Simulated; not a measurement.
# ThSb, PBE: a self-consistent calculation at fixed positions

Program: an electronic-structure code (development build), plane waves with its own PAW datasets. The cell is a known structure type with other elements put in, then strained and with its atoms displaced. It was generated, and needn't be a real material.

## Input

Lengths are in Å, energies in eV and positions fractional. Keys for the starting density, mixing and convergence are left out.

```yaml
crystal:
  lattice:
    - [-0.044964, 3.194248, 3.155938]
    - [3.159433, 0.068606, 3.042368]
    - [3.272996, 3.194242, -0.044957]
  atoms:
    - { symbol: Th, position: [0.018138, 0.991833, 0.945852] }
    - { symbol: Sb, position: [0.477735, 0.523309, 0.488831] }
kpoints:
  mp_grid: { grid: [5, 5, 5], shift: [0.0, 0.0, 0.0] }
magnetization:
  spin_polarized: false
scf:
  occupations: { method: fermi_dirac }
  lower_state_search: "off"
hamiltonian:
  pseudopotentials: { kind: paw }
  xc: pbe
basis:
  ecutwfc: 420
```

## Result

- Free energy: -19719.8049 eV per cell, -9859.9025 eV per atom (its zero depends on the PAW datasets)
- Energy extrapolated to zero smearing: -19719.7817 eV per cell
- Valence electrons: 27
- k-points at the start of the run: 63
- Spin: not polarised

Electrons near each atom are the smooth valence density's integral over a sphere (radii in Å: Th 1.40, Sb 1.40). The spheres may overlap, only waves up to 11 Å⁻¹ are summed, and the values aren't ionic charges.

| Atom | Electrons |
|---|---|
| Th 1 | 8.52 |
| Sb 2 | 13.37 |

Long-wave Fourier components of the smooth valence density, as its integral over the cell times exp(-iG·r), in electrons:

| h k l | d, Å | Re | Im |
|---|---|---|---|
| 1 0 0 | 3.724 | -4.94 | -2.10 |
| 0 0 1 | 3.721 | -5.30 | 1.11 |
| 1 1 1 | 3.654 | -5.22 | 0.81 |
| 0 1 0 | 3.549 | -4.96 | 1.75 |
| 0 1 1 | 3.235 | 13.5 | 0.95 |
| 1 0 1 | 3.159 | 13.1 | 2.87 |
| 1 1 0 | 3.118 | 13.2 | -0.32 |
| 1 0 -1 | 2.304 | 8.55 | -0.35 |
| 1 1 2 | 2.286 | 8.26 | 1.98 |
| 2 1 1 | 2.245 | 8.25 | 1.63 |
| 1 -1 0 | 2.235 | 8.07 | 1.60 |
| 0 1 -1 | 2.194 | 7.89 | -1.85 |
| 1 2 1 | 2.191 | 7.97 | -0.02 |
| 0 1 2 | 1.976 | -4.92 | 0.72 |

This state isn't known to be the ground state.
